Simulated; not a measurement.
# TaC2, PBE: a self-consistent calculation at fixed positions

Program: an electronic-structure code (development build), plane waves with its own PAW datasets. The cell is a known structure type with other elements put in, then strained and with its atoms displaced. It was generated, and needn't be a real material.

## Input

Lengths are in Å, energies in eV and positions fractional. Keys for the starting density, mixing and convergence are left out.

```yaml
crystal:
  lattice:
    - [1.577168, 2.715931, 0.004878]
    - [-1.562685, 2.707569, -0.006523]
    - [0.012204, -0.001016, 3.358301]
  atoms:
    - { symbol: Ta, position: [0.987778, 0.997123, 0.020934] }
    - { symbol: C, position: [0.317409, 0.342445, 0.510494] }
    - { symbol: C, position: [0.667765, 0.676864, 0.513269] }
kpoints:
  mp_grid: { grid: [7, 7, 5], shift: [0.0, 0.0, 0.0] }
magnetization:
  spin_polarized: false
scf:
  occupations: { method: fermi_dirac }
  lower_state_search: "off"
hamiltonian:
  pseudopotentials: { kind: paw }
  xc: pbe
basis:
  ecutwfc: 420
```

## Result

- Free energy: -10429.6970 eV per cell, -3476.5657 eV per atom (its zero depends on the PAW datasets)
- Energy extrapolated to zero smearing: -10429.6783 eV per cell
- Valence electrons: 21
- k-points at the start of the run: 123
- Spin: not polarised

Electrons near each atom are the smooth valence density's integral over a sphere (radii in Å: Ta 1.40, C 1.06). The spheres may overlap, only waves up to 11 Å⁻¹ are summed, and the values aren't ionic charges.

| Atom | Electrons |
|---|---|
| Ta 1 | 11.34 |
| C 2 | 3.89 |
| C 3 | 3.89 |

Long-wave Fourier components of the smooth valence density, as its integral over the cell times exp(-iG·r), in electrons:

| h k l | d, Å | Re | Im |
|---|---|---|---|
| 0 0 1 | 3.358 | 2.28 | -0.60 |
| 1 0 0 | 2.724 | 3.91 | 0.36 |
| 1 1 0 | 2.712 | 3.48 | 0.60 |
| 0 1 0 | 2.711 | 3.72 | 0.24 |
| 1 0 1 | 2.122 | 5.04 | -0.25 |
| 0 1 -1 | 2.116 | 5.13 | 0.60 |
| 1 1 -1 | 2.110 | 5.13 | 0.95 |
| 1 0 -1 | 2.109 | 4.92 | 0.94 |
| 1 1 1 | 2.109 | 5.26 | -0.27 |
| 0 1 1 | 2.103 | 5.02 | -0.60 |
| 0 0 2 | 1.679 | 3.39 | -0.77 |
| 2 1 0 | 1.570 | 2.98 | 0.34 |
| 1 -1 0 | 1.570 | 3.01 | 0.24 |
| 1 2 0 | 1.563 | 2.93 | 0.11 |

This state isn't known to be the ground state.
